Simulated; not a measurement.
# LaGeGa3, a composed functional: a self-consistent calculation at fixed positions

Program: an electronic-structure code (development build), plane waves with its own PAW datasets. The cell is a known structure type with other elements put in, at an estimated volume. It was generated, and needn't be a real material.

## Input

Lengths are in Å, energies in eV and positions fractional. Keys for the starting density, mixing and convergence are left out.

```yaml
crystal:
  lattice:
    - [0.0, 4.328024, 0.0]
    - [4.328024, 0.0, 0.0]
    - [2.164012, 2.164012, -5.278155]
  atoms:
    - { symbol: La, position: [0.1336, 0.1336, 0.7328] }
    - { symbol: Ge, position: [0.5204, 0.5204, 0.9592] }
    - { symbol: Ga, position: [0.8827, 0.3827, 0.2346] }
    - { symbol: Ga, position: [0.3827, 0.8827, 0.2346] }
    - { symbol: Ga, position: [0.7515, 0.7515, 0.497] }
kpoints:
  mp_grid: { grid: [3, 3, 2], shift: [0, 0, 0] }
magnetization:
  spin_polarized: false
scf:
  occupations: { method: fermi_dirac, width: 0.033 }
hamiltonian:
  pseudopotentials: { kind: paw }
  xc: { exchange: pbesol, correlation: pbesol, exx: { coeff: 0.304 } }
basis:
  ecutwfc: 420
```

## Result

The hybrid ran on the mesh above. Its free energy and density were then corrected to a 5×5×4 mesh, by adding the change that a PBEsol run showed between the two meshes.

- Free energy: -21739.7832 eV per cell, -4347.9566 eV per atom (its zero depends on the PAW datasets)
- Valence electrons: 64
- k-points at the start of the run: 8
- Spin: not polarised

Electrons near each atom are the smooth valence density's integral over a sphere (radii in Å: La 1.40, Ge 1.40, Ga 1.40). The spheres may overlap, only waves up to 11 Å⁻¹ are summed, and the values aren't ionic charges.

| Atom | Electrons |
|---|---|
| La 1 | 8.20 |
| Ge 2 | 13.17 |
| Ga 3 | 12.13 |
| Ga 4 | 12.13 |
| Ga 5 | 12.34 |

Long-wave Fourier components of the smooth valence density, as its integral over the cell times exp(-iG·r), in electrons:

| h k l | d, Å | Re | Im |
|---|---|---|---|
| 0 0 1 | 5.278 | 1.81 | -12.2 |
| 0 1 0 | 4.005 | -7.02 | 7.46 |
| 0 1 1 | 4.005 | -7.03 | -7.47 |
| 1 0 0 | 4.005 | -7.02 | 7.46 |
| 1 0 1 | 4.005 | -7.03 | -7.47 |
| 1 1 1 | 3.060 | 4.63 | 0.00 |
| 1 -1 0 | 3.060 | 4.61 | 0.00 |
| 0 1 2 | 2.730 | -11.4 | 7.10 |
| 0 1 -1 | 2.730 | -11.4 | -7.09 |
| 1 0 2 | 2.730 | -11.4 | 7.10 |
| 1 0 -1 | 2.730 | -11.4 | -7.09 |
| 1 1 0 | 2.647 | -1.75 | -22.0 |
| 1 1 2 | 2.647 | -1.74 | 22.0 |
| 1 -1 1 | 2.647 | -1.74 | 22.0 |

This state isn't known to be the ground state.
